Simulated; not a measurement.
# Ho2Si4Ru6, PBE: a self-consistent calculation at fixed positions

Program: an electronic-structure code (development build), plane waves with its own PAW datasets. The cell is a known structure type with other elements put in, at an estimated volume. It was generated, and needn't be a real material.

## Input

Lengths are in Å, energies in eV and positions fractional. Keys for the starting density, mixing and convergence are left out.

```yaml
crystal:
  lattice:
    - [0.0, 10.16494929, 0.0]
    - [-2.93437092, 5.08247465, 3.23929699]
    - [2.93437092, 5.08247465, 3.23929699]
  atoms:
    - { symbol: Ho, position: [0.0, 0.0, 0.0] }
    - { symbol: Ho, position: [0.5, 0.5, 0.5] }
    - { symbol: Si, position: [0.33335, 5.0e-05, 0.99995] }
    - { symbol: Si, position: [0.83335, 0.50005, 0.49995] }
    - { symbol: Si, position: [0.16665, 0.50005, 0.49995] }
    - { symbol: Si, position: [0.66665, 5.0e-05, 0.99995] }
    - { symbol: Ru, position: [0.25, 0.25, 0.25] }
    - { symbol: Ru, position: [0.75, 0.75, 0.75] }
    - { symbol: Ru, position: [0.0, 0.0, 0.5] }
    - { symbol: Ru, position: [0.5, 0.5, 0.0] }
    - { symbol: Ru, position: [0.0, 0.5, 0.0] }
    - { symbol: Ru, position: [0.5, 0.0, 0.5] }
kpoints:
  mp_grid: { grid: [4, 4, 4], shift: [0.0, 0.5, 0.5] }
magnetization:
  spin_polarized: true
scf:
  occupations: { method: gaussian, width: 0.1502 }
hamiltonian:
  pseudopotentials: { kind: paw }
  xc: pbe
basis:
  ecutwfc: 420
```

## Result

- Free energy: -60460.5257 eV per cell, -5038.3771 eV per atom (its zero depends on the PAW datasets)
- Energy extrapolated to zero smearing: -60460.4716 eV per cell
- Valence electrons: 154
- k-points at the start of the run: 32 (the crystal's symmetry wasn't imposed)
- Spin: collinear
- Total spin moment of the cell: about 7.4 μB

Electrons near each atom are the smooth valence density's integral over a sphere (radii in Å: Ho 1.40, Si 1.40, Ru 1.40). The spheres may overlap, only waves up to 11 Å⁻¹ are summed, and the values aren't ionic charges. The spin moments are the program's own, from other spheres that don't overlap.

| Atom | Electrons | Spin moment, μB |
|---|---|---|
| Ho 1 | 18.78 | 3.66 |
| Ho 2 | 18.78 | 3.66 |
| Si 3 | 4.35 | 0.00 |
| Si 4 | 4.35 | 0.00 |
| Si 5 | 4.35 | 0.00 |
| Si 6 | 4.35 | 0.00 |
| Ru 7 | 15.49 | 0.02 |
| Ru 8 | 15.49 | 0.02 |
| Ru 9 | 15.49 | 0.01 |
| Ru 10 | 15.49 | 0.01 |
| Ru 11 | 15.49 | 0.01 |
| Ru 12 | 15.49 | 0.01 |

Long-wave Fourier components of the smooth valence density, as the integral over the cell of the density times exp(-iG·r), in electrons:

| h k l | d, Å | Re | Im |
|---|---|---|---|
| 1 0 1 | 5.082 | 3.20 | 0.00 |
| 1 1 0 | 5.082 | 3.20 | 0.00 |
| 2 1 1 | 5.082 | 3.20 | 0.00 |
| 0 1 1 | 3.239 | -28.5 | 0.00 |
| 0 1 -1 | 2.934 | 11.3 | 0.00 |
| 3 1 2 | 2.934 | 11.3 | 0.00 |
| 3 2 1 | 2.934 | 11.3 | 0.00 |
| 1 1 2 | 2.732 | 41.2 | 0.00 |
| 1 2 1 | 2.732 | 41.2 | 0.00 |
| 1 0 -1 | 2.732 | 41.2 | 0.00 |
| 1 -1 0 | 2.732 | 41.2 | 0.00 |
| 2 2 2 | 2.732 | 41.2 | 0.00 |
| 2 0 0 | 2.732 | 41.2 | 0.00 |
| 2 0 2 | 2.541 | 71.0 | 0.00 |

This state isn't known to be the ground state. An open f shell has many self-consistent states, and a run often ends in a higher one.
